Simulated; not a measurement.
# Mg3Pt3Gd3, PBE: a self-consistent calculation at fixed positions

Program: an electronic-structure code (development build), plane waves with its own PAW datasets. The cell is a crystal's, with a point defect. It was generated, and needn't be a real material.

## Input

Lengths are in Å, energies in eV and positions fractional. Keys for the starting density, mixing and convergence are left out.

```yaml
crystal:
  lattice:
    - [7.60821, 0.027612, 0.063946]
    - [-3.780192, 6.478518, -0.067816]
    - [0.03544, -0.022938, 4.252162]
  atoms:
    - { symbol: Mg, position: [0.756022, 0.003218, 0.488393] }
    - { symbol: Mg, position: [0.257024, 0.253685, 0.497597] }
    - { symbol: Pt, position: [0.009416, 0.75278, 0.503882] }
    - { symbol: Gd, position: [0.423461, 0.010352, 0.003389] }
    - { symbol: Gd, position: [0.591228, 0.595869, 0.004296] }
    - { symbol: Gd, position: [0.00226, 0.423249, 0.000214] }
    - { symbol: Pt, position: [0.004515, 0.005512, 0.018632] }
    - { symbol: Pt, position: [0.324018, 0.661805, 0.500807] }
    - { symbol: Mg, position: [0.666779, 0.338671, 0.497226] }
kpoints:
  mp_grid: { grid: [3, 3, 4], shift: [0.0, 0.5, 0.0] }
magnetization:
  spin_polarized: false
scf:
  occupations: { method: fermi_dirac, width: 0.079 }
  lower_state_search: "off"
hamiltonian:
  pseudopotentials: { kind: paw }
  xc: pbe
basis:
  ecutwfc: 420
```

## Result

- Free energy: -71320.9527 eV per cell, -7924.5503 eV per atom (its zero depends on the PAW datasets)
- Energy extrapolated to zero smearing: -71319.9491 eV per cell
- Valence electrons: 138
- k-points at the start of the run: 19
- Spin: not polarised

Electrons near each atom are the smooth valence density's integral over a sphere (radii in Å: Mg 1.40, Pt 1.40, Gd 1.40). The spheres may overlap, only waves up to 11 Å⁻¹ are summed, and the values aren't ionic charges.

| Atom | Electrons |
|---|---|
| Mg 1 | 8.99 |
| Mg 2 | 9.00 |
| Pt 3 | 16.82 |
| Gd 4 | 15.82 |
| Gd 5 | 15.81 |
| Gd 6 | 15.81 |
| Pt 7 | 16.90 |
| Pt 8 | 16.92 |
| Mg 9 | 9.14 |

Long-wave Fourier components of the smooth valence density, as the integral over the cell of the density times exp(-iG·r), in electrons:

| h k l | d, Å | Re | Im |
|---|---|---|---|
| 1 0 0 | 6.585 | 9.02 | -6.91 |
| 1 -1 0 | 6.542 | 0.46 | -1.63 |
| 0 1 0 | 6.492 | 0.79 | 12.8 |
| 0 0 1 | 4.252 | 1.49 | -2.77 |
| 2 -1 0 | 3.804 | 9.19 | 3.94 |
| 1 1 0 | 3.774 | 9.75 | -0.71 |
| 1 -2 0 | 3.750 | 7.49 | -7.70 |
| 1 -1 1 | 3.598 | 7.20 | -0.66 |
| 1 0 1 | 3.586 | 1.45 | 5.15 |
| 0 1 -1 | 3.575 | 7.45 | -7.02 |
| 1 0 -1 | 3.557 | 0.15 | 6.43 |
| 0 1 1 | 3.539 | 6.38 | -10.8 |
| 1 -1 -1 | 3.533 | 5.91 | 2.67 |
| 2 0 0 | 3.292 | 20.5 | 0.89 |

This state isn't known to be the ground state. Spin polarisation was switched off, and a magnetic state may lie much lower.
